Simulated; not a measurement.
# HgTm, r2SCAN: a self-consistent calculation at fixed positions

Program: an electronic-structure code (development build), plane waves with its own PAW datasets. The cell is a known structure type with other elements put in, at an estimated volume. It was generated, and needn't be a real material.

## Input

Lengths are in Å, energies in eV and positions fractional. Keys for the starting density, mixing and convergence are left out.

```yaml
crystal:
  lattice:
    - [3.744176, 0.0, 0.0]
    - [0.0, 3.744176, 0.0]
    - [0.0, 0.0, 3.744176]
  atoms:
    - { symbol: Hg, position: [0.0, 0.0, 0.0] }
    - { symbol: Tm, position: [0.5, 0.5, 0.5] }
kpoints:
  mp_grid: { grid: [5, 5, 5], shift: [0.0, 0.0, 0.0] }
magnetization:
  spin_polarized: false
scf:
  occupations: { method: fermi_dirac }
hamiltonian:
  pseudopotentials: { kind: paw }
  xc: r2scan
basis:
  ecutwfc: 500
```

## Result

- Free energy: -26751.1782 eV per cell, -13375.5891 eV per atom (its zero depends on the PAW datasets)
- Energy extrapolated to zero smearing: -26751.0241 eV per cell
- Valence electrons: 43
- k-points at the start of the run: 63 (the crystal's symmetry wasn't imposed)
- Spin: not polarised

Electrons near each atom are the smooth valence density's integral over a sphere (radii in Å: Hg 1.40, Tm 1.40). The spheres may overlap, only waves up to 11 Å⁻¹ are summed, and the values aren't ionic charges.

| Atom | Electrons |
|---|---|
| Hg 1 | 18.70 |
| Tm 2 | 20.82 |

Long-wave Fourier components of the smooth valence density, as its integral over the cell times exp(-iG·r), in electrons:

| h k l | d, Å | Re | Im |
|---|---|---|---|
| 0 0 1 | 3.744 | -2.93 | 0.00 |
| 0 1 0 | 3.744 | -2.93 | 0.00 |
| 1 0 0 | 3.744 | -2.93 | 0.00 |
| 0 1 1 | 2.647 | 25.7 | 0.00 |
| 0 1 -1 | 2.647 | 25.7 | 0.00 |
| 1 0 1 | 2.647 | 25.7 | 0.00 |
| 1 0 -1 | 2.647 | 25.7 | 0.00 |
| 1 1 0 | 2.647 | 25.7 | 0.00 |
| 1 -1 0 | 2.647 | 25.7 | 0.00 |
| 1 1 1 | 2.162 | -4.04 | 0.00 |
| 1 1 -1 | 2.162 | -4.04 | 0.00 |
| 1 -1 1 | 2.162 | -4.04 | 0.00 |
| 1 -1 -1 | 2.162 | -4.04 | 0.00 |
| 0 0 2 | 1.872 | 17.8 | 0.00 |

This state isn't known to be the ground state.
